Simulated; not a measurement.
# PdO2Ag2RbAlF4, PBE: a self-consistent calculation at fixed positions

Program: an electronic-structure code (development build), plane waves with its own PAW datasets. The cell is a stack of two films. It was generated, and needn't be a real material.

## Input

Lengths are in Å, energies in eV and positions fractional. Keys for the starting density, mixing and convergence are left out.

```yaml
crystal:
  lattice:
    - [3.422948, -0.027827, 0.005691]
    - [-0.034285, 4.133846, 0.082079]
    - [0.019647, 0.230005, 11.7029]
  atoms:
    - { symbol: Pd, position: [0.841131, 0.461458, 0.217848], spin: 1.0 }
    - { symbol: O, position: [0.330846, 0.466425, 0.335284] }
    - { symbol: O, position: [0.328186, 0.450671, 0.098073] }
    - { symbol: Ag, position: [0.34012, 0.959678, 0.337672] }
    - { symbol: Ag, position: [0.343897, 0.960071, 0.093742] }
    - { symbol: Rb, position: [0.078068, 0.560648, 0.915182] }
    - { symbol: Al, position: [0.580436, 0.058516, 0.645282] }
    - { symbol: F, position: [0.081362, 0.058593, 0.646248] }
    - { symbol: F, position: [0.576619, 0.553901, 0.645402] }
    - { symbol: F, position: [0.587946, 0.064403, 0.795776] }
    - { symbol: F, position: [0.591013, 0.052083, 0.498567] }
kpoints:
  mp_grid: { grid: [5, 4, 2], shift: [0.5, 0.5, 0.5] }
magnetization:
  spin_polarized: true
scf:
  occupations: { method: fermi_dirac }
hamiltonian:
  pseudopotentials: { kind: paw }
  xc: pbe
basis:
  ecutwfc: 420
```

## Result

- Free energy: -30328.6498 eV per cell, -2757.1500 eV per atom (its zero depends on the PAW datasets)
- Energy extrapolated to zero smearing: -30328.6015 eV per cell
- Valence electrons: 108
- k-points at the start of the run: 20
- Spin: collinear, with every site's spin moment under 0.01 μB

Electrons near each atom are the smooth valence density's integral over a sphere (radii in Å: Pd 1.40, O 0.95, Ag 1.40, Rb 1.40, Al 1.40, F 0.96). The spheres may overlap, only waves up to 11 Å⁻¹ are summed, and the values aren't ionic charges.

| Atom | Electrons |
|---|---|
| Pd 1 | 17.18 |
| O 2 | 5.54 |
| O 3 | 5.65 |
| Ag 4 | 18.18 |
| Ag 5 | 18.21 |
| Rb 6 | 7.56 |
| Al 7 | 4.87 |
| F 8 | 6.88 |
| F 9 | 6.72 |
| F 10 | 6.77 |
| F 11 | 6.80 |

Long-wave Fourier components of the smooth valence density, as its integral over the cell times exp(-iG·r), in electrons:

| h k l | d, Å | Re | Im |
|---|---|---|---|
| 0 0 1 | 11.696 | 3.13 | -27.5 |
| 0 0 2 | 5.848 | -15.9 | -11.9 |
| 0 1 0 | 4.131 | 12.8 | -1.32 |
| 0 1 1 | 3.945 | -6.82 | 6.38 |
| 0 0 3 | 3.899 | 8.67 | -3.03 |
| 0 1 -1 | 3.848 | -10.3 | -0.21 |
| 0 1 2 | 3.439 | 7.40 | 6.81 |
| 1 0 0 | 3.423 | -18.9 | -16.5 |
| 0 1 -2 | 3.313 | 11.6 | 0.20 |
| 1 0 1 | 3.288 | -7.69 | -2.98 |
| 1 0 -1 | 3.281 | 18.9 | -10.6 |
| 1 0 2 | 2.959 | -0.53 | -8.96 |
| 1 0 -2 | 2.949 | -7.31 | -6.96 |
| 0 0 4 | 2.924 | -17.8 | -12.8 |

This state isn't known to be the ground state.
